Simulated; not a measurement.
# Hf8S8, a composed functional: a self-consistent calculation at fixed positions

Program: an electronic-structure code (development build), plane waves with its own PAW datasets. The cell is a known structure type with other elements put in, at an estimated volume. It was generated, and needn't be a real material.

## Input

Lengths are in Å, energies in eV and positions fractional. Keys for the starting density, mixing and convergence are left out.

```yaml
crystal:
  lattice:
    - [6.727108, 0.0, 0.0]
    - [0.0, 6.727108, 0.0]
    - [0.0, 0.0, 6.917547]
  atoms:
    - { symbol: Hf, position: [0.0, 0.0, 0.25] }
    - { symbol: Hf, position: [0.0, 0.0, 0.75] }
    - { symbol: Hf, position: [0.5, 0.0, 0.0] }
    - { symbol: Hf, position: [0.0, 0.5, 0.5] }
    - { symbol: Hf, position: [0.25713, 0.46779, 0.0] }
    - { symbol: Hf, position: [0.53221, 0.25713, 0.5] }
    - { symbol: Hf, position: [0.74287, 0.53221, 0.0] }
    - { symbol: Hf, position: [0.46779, 0.74287, 0.5] }
    - { symbol: S, position: [0.30754, 0.19361, 0.22904] }
    - { symbol: S, position: [0.80639, 0.30754, 0.72904] }
    - { symbol: S, position: [0.69246, 0.80639, 0.22904] }
    - { symbol: S, position: [0.19361, 0.69246, 0.72904] }
    - { symbol: S, position: [0.69246, 0.80639, 0.77096] }
    - { symbol: S, position: [0.19361, 0.69246, 0.27096] }
    - { symbol: S, position: [0.30754, 0.19361, 0.77096] }
    - { symbol: S, position: [0.80639, 0.30754, 0.27096] }
kpoints:
  mp_grid: { grid: [3, 3, 3], shift: [0.5, 0.5, 0.5] }
magnetization:
  spin_polarized: false
scf:
  occupations: { method: fermi_dirac, width: 0.012 }
  lower_state_search: "off"
hamiltonian:
  pseudopotentials: { kind: paw }
  xc: { exchange: r2scan, correlation: pbe }
basis:
  ecutwfc: 500
```

## Result

- Free energy: -133108.2805 eV per cell, -8319.2675 eV per atom (its zero depends on the PAW datasets)
- Energy extrapolated to zero smearing: -133108.2750 eV per cell
- Valence electrons: 256
- k-points at the start of the run: 6
- Spin: not polarised

Electrons near each atom are the smooth valence density's integral over a sphere (radii in Å: Hf 1.40, S 1.32). The spheres may overlap, only waves up to 11 Å⁻¹ are summed, and the values aren't ionic charges.

| Atom | Electrons |
|---|---|
| Hf 1 | 24.09 |
| Hf 2 | 24.09 |
| Hf 3 | 24.11 |
| Hf 4 | 24.11 |
| Hf 5 | 24.12 |
| Hf 6 | 24.12 |
| Hf 7 | 24.12 |
| Hf 8 | 24.12 |
| S 9 | 5.81 |
| S 10 | 5.81 |
| S 11 | 5.81 |
| S 12 | 5.81 |
| S 13 | 5.81 |
| S 14 | 5.81 |
| S 15 | 5.81 |
| S 16 | 5.81 |

Long-wave Fourier components of the smooth valence density, as its integral over the cell times exp(-iG·r), in electrons:

| h k l | d, Å | Re | Im |
|---|---|---|---|
| 0 1 0 | 6.727 | -1.33 | 0.00 |
| 1 0 0 | 6.727 | -1.33 | 0.00 |
| 0 1 1 | 4.823 | 4.38 | 0.00 |
| 0 1 -1 | 4.823 | 4.38 | 0.00 |
| 1 0 1 | 4.823 | -4.38 | 0.00 |
| 1 0 -1 | 4.823 | -4.38 | 0.00 |
| 1 1 0 | 4.757 | -0.07 | 0.00 |
| 1 -1 0 | 4.757 | -0.07 | 0.00 |
| 1 1 1 | 3.920 | -19.7 | 0.00 |
| 1 1 -1 | 3.920 | -19.7 | 0.00 |
| 1 -1 1 | 3.920 | 19.7 | 0.00 |
| 1 -1 -1 | 3.920 | 19.7 | 0.00 |
| 0 0 2 | 3.459 | 50.9 | 0.00 |
| 0 2 0 | 3.364 | 52.8 | 0.00 |

This state isn't known to be the ground state.
